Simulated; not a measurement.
# Si2CaCu2, PBE: a self-consistent calculation at fixed positions

Program: an electronic-structure code (development build), plane waves with its own PAW datasets. The cell is strained, with displaced atoms. It was generated, and needn't be a real material.

## Input

Lengths are in Å, energies in eV and positions fractional. Keys for the starting density, mixing and convergence are left out.

```yaml
crystal:
  lattice:
    - [0.030672, 3.935563, 0.092631]
    - [3.994288, 0.030672, 0.022653]
    - [1.984444, 1.868476, -4.824344]
  atoms:
    - { symbol: Si, position: [0.381066, 0.41229, 0.218498] }
    - { symbol: Si, position: [0.615756, 0.607962, 0.769257] }
    - { symbol: Ca, position: [0.001439, 0.00069, 0.004526] }
    - { symbol: Cu, position: [0.740367, 0.22606, 0.490134] }
    - { symbol: Cu, position: [0.261962, 0.752357, 0.49631] }
kpoints:
  mp_grid: { grid: [5, 5, 4], shift: [0.0, 0.5, 0.5] }
magnetization:
  spin_polarized: false
scf:
  occupations: { method: fermi_dirac }
  lower_state_search: "off"
hamiltonian:
  pseudopotentials: { kind: paw }
  xc: pbe
basis:
  ecutwfc: 420
```

## Result

- Free energy: -16340.5092 eV per cell, -3268.1018 eV per atom (its zero depends on the PAW datasets)
- Energy extrapolated to zero smearing: -16340.4771 eV per cell
- Valence electrons: 56
- k-points at the start of the run: 50
- Spin: not polarised

Electrons near each atom are the smooth valence density's integral over a sphere (radii in Å: Si 1.40, Ca 1.40, Cu 1.40). The spheres may overlap, only waves up to 11 Å⁻¹ are summed, and the values aren't ionic charges.

| Atom | Electrons |
|---|---|
| Si 1 | 3.75 |
| Si 2 | 3.72 |
| Ca 3 | 8.63 |
| Cu 4 | 18.83 |
| Cu 5 | 18.84 |

Long-wave Fourier components of the smooth valence density, as its integral over the cell times exp(-iG·r), in electrons:

| h k l | d, Å | Re | Im |
|---|---|---|---|
| 0 0 1 | 4.878 | -25.4 | -1.64 |
| 0 1 0 | 3.710 | 6.32 | 0.34 |
| 1 0 0 | 3.708 | 1.83 | -0.07 |
| 0 1 1 | 3.682 | 0.92 | -0.51 |
| 1 0 1 | 3.589 | 6.58 | -0.28 |
| 1 1 1 | 2.823 | -20.6 | -3.14 |
| 1 -1 0 | 2.781 | -21.0 | 2.23 |
| 1 0 -1 | 2.566 | 6.80 | 0.01 |
| 0 1 -1 | 2.535 | 3.58 | 0.01 |
| 0 1 2 | 2.508 | 8.53 | 0.20 |
| 1 1 0 | 2.489 | 31.0 | 1.51 |
| 1 0 2 | 2.450 | 2.24 | -0.48 |
| 1 -1 -1 | 2.443 | 30.6 | -2.96 |
| 0 0 2 | 2.439 | 29.6 | 1.88 |

This state isn't known to be the ground state.
